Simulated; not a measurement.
# Cr2F10Ca2, PBE +U: a self-consistent calculation at fixed positions

Program: an electronic-structure code (development build), plane waves with its own PAW datasets. The cell is a slab in vacuum. It was generated, and needn't be a real material.

## Input

Lengths are in Å, energies in eV and positions fractional. Keys for the starting density, mixing and convergence are left out.

```yaml
crystal:
  lattice:
    - [7.511706, 0.0, 0.0]
    - [2.002952, 5.210329, 0.0]
    - [0.0, 0.0, 21.42294518]
  atoms:
    - { symbol: Cr, position: [0.123768, 0.144882, 0.51799029], spin: 3.0 }
    - { symbol: Cr, position: [0.616606, 0.142477, 0.52655687], spin: 3.0 }
    - { symbol: F, position: [0.212104, 0.866095, 0.47777144], spin: 0.0 }
    - { symbol: F, position: [0.559525, 0.405799, 0.58731954], spin: 0.0 }
    - { symbol: F, position: [0.043599, 0.456643, 0.5723085], spin: 0.0 }
    - { symbol: F, position: [0.693108, 0.919004, 0.47075277], spin: 0.0 }
    - { symbol: Ca, position: [0.778529, 0.52982, 0.39677084], spin: 0.0 }
    - { symbol: Ca, position: [0.284037, 0.49189, 0.42820071], spin: 0.0 }
    - { symbol: F, position: [0.212281, 0.920749, 0.60322916], spin: 0.0 }
    - { symbol: F, position: [0.655294, 0.897512, 0.59093173], spin: 0.0 }
    - { symbol: F, position: [0.038638, 0.383964, 0.45167518], spin: 0.0 }
    - { symbol: F, position: [0.59839, 0.375993, 0.4615297], spin: 0.0 }
    - { symbol: F, position: [0.872709, 0.087102, 0.5565074], spin: 0.0 }
    - { symbol: F, position: [0.404717, 0.170379, 0.50427554], spin: 0.0 }
kpoints:
  mp_grid: { grid: [3, 4, 1], shift: [0.5, 0.5, 0.0] }
magnetization:
  spin_polarized: true
scf:
  occupations: { method: fermi_dirac }
hamiltonian:
  pseudopotentials: { kind: paw }
  xc: pbe
  hubbard:
    projectors: all-electron-ortho-atomic
    sites: [{ species: Cr, l: d, u_eff: 6.48 }]
efield:
  axis: 3
  dipole_correction: true
basis:
  ecutwfc: 420
```

## Result

- Free energy: -18466.0207 eV per cell, -1319.0015 eV per atom (its zero depends on the PAW datasets)
- Energy extrapolated to zero smearing: -18465.8528 eV per cell
- Valence electrons: 118
- k-points at the start of the run: 6
- Spin: collinear
- Total spin moment of the cell: about 5.0 μB

Electrons near each atom are the smooth valence density's integral over a sphere (radii in Å: Cr 1.40, F 0.96, Ca 1.40). The spheres may overlap, only waves up to 11 Å⁻¹ are summed, and the values aren't ionic charges. The spin moments are the program's own, from other spheres that don't overlap.

| Atom | Electrons | Spin moment, μB |
|---|---|---|
| Cr 1 | 13.97 | 2.30 |
| Cr 2 | 16.03 | 1.98 |
| F 3 | 6.84 | 0.02 |
| F 4 | 6.58 | -0.27 |
| F 5 | 6.59 | -0.15 |
| F 6 | 6.84 | 0.01 |
| Ca 7 | 8.33 | 0.01 |
| Ca 8 | 8.45 | 0.01 |
| F 9 | 6.46 | -0.45 |
| F 10 | 6.57 | -0.29 |
| F 11 | 6.79 | 0.01 |
| F 12 | 6.77 | 0.00 |
| F 13 | 6.67 | -0.09 |
| F 14 | 6.93 | 0.01 |

Long-wave Fourier components of the smooth valence density, as its integral over the cell times exp(-iG·r), in electrons:

| h k l | d, Å | Re | Im |
|---|---|---|---|
| 0 0 1 | 21.423 | -108 | 5.36 |
| 0 0 2 | 10.711 | 82.7 | -9.54 |
| 0 0 3 | 7.141 | -50.1 | 11.0 |
| 1 0 0 | 7.011 | -3.21 | 2.50 |
| 1 0 1 | 6.664 | 3.66 | -2.56 |
| 1 0 -1 | 6.664 | 2.58 | -0.41 |
| 1 0 2 | 5.866 | -2.45 | 0.24 |
| 1 0 -2 | 5.866 | -3.33 | -2.44 |
| 0 0 4 | 5.356 | 20.1 | -8.60 |
| 0 1 0 | 5.210 | 7.67 | -25.5 |
| 1 1 0 | 5.162 | -2.17 | 3.03 |
| 0 1 1 | 5.063 | -7.08 | 38.7 |
| 0 1 -1 | 5.063 | -11.2 | 12.2 |
| 1 1 1 | 5.018 | 0.68 | -0.90 |

This state isn't known to be the ground state.
